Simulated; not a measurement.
# Se8Lu4Cu4, LDA: a self-consistent calculation at fixed positions

Program: an electronic-structure code (development build), plane waves with its own PAW datasets. The cell is a known structure type with other elements put in, at an estimated volume. It was generated, and needn't be a real material.

## Input

Lengths are in Å, energies in eV and positions fractional. Keys for the starting density, mixing and convergence are left out.

```yaml
crystal:
  lattice:
    - [13.67163, 0.0, 0.0]
    - [0.0, 4.065331, 0.0]
    - [0.0, 0.0, 6.489101]
  atoms:
    - { symbol: Se, position: [0.4614, 0.25, 0.7631] }
    - { symbol: Se, position: [0.0386, 0.75, 0.2631] }
    - { symbol: Se, position: [0.9614, 0.25, 0.7369] }
    - { symbol: Se, position: [0.5386, 0.75, 0.2369] }
    - { symbol: Se, position: [0.2904, 0.25, 0.2282] }
    - { symbol: Se, position: [0.2096, 0.75, 0.7282] }
    - { symbol: Se, position: [0.7904, 0.25, 0.2718] }
    - { symbol: Se, position: [0.7096, 0.75, 0.7718] }
    - { symbol: Lu, position: [0.13486, 0.25, 0.49455] }
    - { symbol: Lu, position: [0.36514, 0.75, 0.99455] }
    - { symbol: Lu, position: [0.63486, 0.25, 0.00545] }
    - { symbol: Lu, position: [0.86514, 0.75, 0.50545] }
    - { symbol: Cu, position: [0.4443, 0.25, 0.3944] }
    - { symbol: Cu, position: [0.0557, 0.75, 0.8944] }
    - { symbol: Cu, position: [0.9443, 0.25, 0.1056] }
    - { symbol: Cu, position: [0.5557, 0.75, 0.6056] }
kpoints:
  mp_grid: { grid: [2, 5, 3], shift: [0.0, 0.5, 0.0] }
magnetization:
  spin_polarized: false
scf:
  occupations: { method: fermi_dirac, width: 0.089 }
  lower_state_search: "off"
hamiltonian:
  pseudopotentials: { kind: paw }
  xc: lda
basis:
  ecutwfc: 420
```

## Result

- Free energy: -127278.8533 eV per cell, -7954.9283 eV per atom (its zero depends on the PAW datasets)
- Energy extrapolated to zero smearing: -127278.8532 eV per cell
- Valence electrons: 304
- k-points at the start of the run: 12
- Spin: not polarised

Electrons near each atom are the smooth valence density's integral over a sphere (radii in Å: Se 1.40, Lu 1.40, Cu 1.40). The spheres may overlap, only waves up to 11 Å⁻¹ are summed, and the values aren't ionic charges.

| Atom | Electrons |
|---|---|
| Se 1 | 15.19 |
| Se 2 | 15.19 |
| Se 3 | 15.19 |
| Se 4 | 15.19 |
| Se 5 | 15.20 |
| Se 6 | 15.20 |
| Se 7 | 15.20 |
| Se 8 | 15.20 |
| Lu 9 | 22.88 |
| Lu 10 | 22.88 |
| Lu 11 | 22.88 |
| Lu 12 | 22.88 |
| Cu 13 | 18.53 |
| Cu 14 | 18.53 |
| Cu 15 | 18.53 |
| Cu 16 | 18.53 |

Long-wave Fourier components of the smooth valence density, as its integral over the cell times exp(-iG·r), in electrons:

| h k l | d, Å | Re | Im |
|---|---|---|---|
| 2 0 0 | 6.836 | 44.0 | 0.00 |
| 1 0 1 | 5.862 | -13.0 | 0.00 |
| 1 0 -1 | 5.862 | -13.0 | 0.00 |
| 2 0 1 | 4.706 | 25.0 | 0.00 |
| 2 0 -1 | 4.706 | -25.0 | 0.00 |
| 3 0 1 | 3.729 | 89.4 | 0.00 |
| 3 0 -1 | 3.729 | 89.4 | 0.00 |
| 2 1 0 | 3.494 | 11.7 | 0.00 |
| 2 -1 0 | 3.494 | -11.7 | 0.00 |
| 0 1 1 | 3.445 | -40.2 | 0.00 |
| 0 1 -1 | 3.445 | 40.2 | 0.00 |
| 4 0 0 | 3.418 | -9.34 | 0.00 |
| 1 1 1 | 3.341 | 63.7 | 0.00 |
| 1 1 -1 | 3.341 | 63.7 | 0.00 |

This state isn't known to be the ground state.
